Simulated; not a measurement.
# Pb2Nd, a composed functional: a self-consistent calculation at fixed positions

Program: an electronic-structure code (development build), plane waves with its own PAW datasets. The cell is a known structure type with other elements put in, at an estimated volume. It was generated, and needn't be a real material.

## Input

Lengths are in Å, energies in eV and positions fractional. Keys for the starting density, mixing and convergence are left out.

```yaml
crystal:
  lattice:
    - [5.133686, 0.0, 0.0]
    - [-2.566843, 4.445904, 0.0]
    - [0.0, 0.0, 3.684865]
  atoms:
    - { symbol: Pb, position: [0.3333, 0.6667, 0.46] }
    - { symbol: Pb, position: [0.6667, 0.3333, 0.54] }
    - { symbol: Nd, position: [0.0, 0.0, 0.0] }
kpoints:
  mp_grid: { grid: [4, 4, 5], shift: [0.0, 0.0, 0.5] }
magnetization:
  spin_polarized: false
scf:
  occupations: { method: fermi_dirac }
  lower_state_search: "off"
hamiltonian:
  pseudopotentials: { kind: paw }
  xc: { exchange: slater, correlation: lyp }
basis:
  ecutwfc: 420
```

## Result

- Free energy: -30048.1857 eV per cell, -10016.0619 eV per atom (its zero depends on the PAW datasets)
- Energy extrapolated to zero smearing: -30047.8593 eV per cell
- Valence electrons: 42
- k-points at the start of the run: 27
- Spin: not polarised

Electrons near each atom are the smooth valence density's integral over a sphere (radii in Å: Pb 1.40, Nd 1.40). The spheres may overlap, only waves up to 11 Å⁻¹ are summed, and the values aren't ionic charges.

| Atom | Electrons |
|---|---|
| Pb 1 | 12.16 |
| Pb 2 | 12.16 |
| Nd 3 | 11.53 |

Long-wave Fourier components of the smooth valence density, as its integral over the cell times exp(-iG·r), in electrons:

| h k l | d, Å | Re | Im |
|---|---|---|---|
| 0 1 0 | 4.446 | -0.73 | 0.00 |
| 1 0 0 | 4.446 | -0.73 | 0.00 |
| 1 -1 0 | 4.446 | -0.74 | 0.00 |
| 0 0 1 | 3.685 | -9.38 | 0.00 |
| 0 1 1 | 2.837 | 15.8 | 0.00 |
| 0 1 -1 | 2.837 | 9.76 | 0.00 |
| 1 0 1 | 2.837 | 9.76 | 0.00 |
| 1 0 -1 | 2.837 | 15.8 | 0.00 |
| 1 -1 1 | 2.837 | 15.8 | 0.00 |
| 1 -1 -1 | 2.837 | 9.77 | 0.00 |
| 1 1 0 | 2.567 | 17.7 | 0.00 |
| 1 -2 0 | 2.567 | 17.7 | 0.00 |
| 2 -1 0 | 2.567 | 17.7 | 0.00 |
| 0 2 0 | 2.223 | -0.95 | 0.00 |

This state isn't known to be the ground state.
